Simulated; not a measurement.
# WBr, LDA: a self-consistent calculation at fixed positions

Program: an electronic-structure code (development build), plane waves with its own PAW datasets. The cell is a known structure type with other elements put in, at an estimated volume. It was generated, and needn't be a real material.

## Input

Lengths are in Å, energies in eV and positions fractional. Keys for the starting density, mixing and convergence are left out.

```yaml
crystal:
  lattice:
    - [-2.95597488, 3.00120592, 0.0]
    - [2.95597488, 0.0, 3.22629661]
    - [2.95597488, 3.00120592, 0.0]
  atoms:
    - { symbol: W, position: [0.0, 0.0, 0.0] }
    - { symbol: Br, position: [0.5, 0.0, 0.5] }
kpoints:
  mp_grid: { grid: [5, 6, 5], shift: [0.0, 0.5, 0.0] }
magnetization:
  spin_polarized: false
scf:
  occupations: { method: fermi_dirac, width: 0.0122 }
  lower_state_search: "off"
hamiltonian:
  pseudopotentials: { kind: paw }
  xc: lda
basis:
  ecutwfc: 420
```

## Result

- Free energy: -12817.1996 eV per cell, -6408.5998 eV per atom (its zero depends on the PAW datasets)
- Energy extrapolated to zero smearing: -12817.1963 eV per cell
- Valence electrons: 21
- k-points at the start of the run: 45
- Spin: not polarised

Electrons near each atom are the smooth valence density's integral over a sphere (radii in Å: W 1.40, Br 1.40). The spheres may overlap, only waves up to 11 Å⁻¹ are summed, and the values aren't ionic charges.

| Atom | Electrons |
|---|---|
| W 1 | 11.86 |
| Br 2 | 5.94 |

Long-wave Fourier components of the smooth valence density, as its integral over the cell times exp(-iG·r), in electrons:

| h k l | d, Å | Re | Im |
|---|---|---|---|
| 0 0 1 | 3.527 | 4.95 | 0.00 |
| 0 1 1 | 3.527 | 4.96 | 0.00 |
| 1 0 0 | 3.527 | 4.95 | 0.00 |
| 1 -1 0 | 3.527 | 4.96 | 0.00 |
| 0 1 0 | 3.226 | 10.9 | 0.00 |
| 1 0 1 | 3.001 | 9.97 | 0.00 |
| 1 -1 -1 | 2.956 | 9.79 | 0.00 |
| 1 1 1 | 2.197 | 5.93 | 0.00 |
| 1 -1 1 | 2.197 | 5.93 | 0.00 |
| 1 0 -1 | 2.179 | 5.82 | 0.00 |
| 1 -2 -1 | 2.179 | 5.82 | 0.00 |
| 0 1 2 | 2.106 | 5.40 | 0.00 |
| 2 -1 0 | 2.106 | 5.40 | 0.00 |
| 0 1 -1 | 1.916 | 3.09 | 0.00 |

This state isn't known to be the ground state.
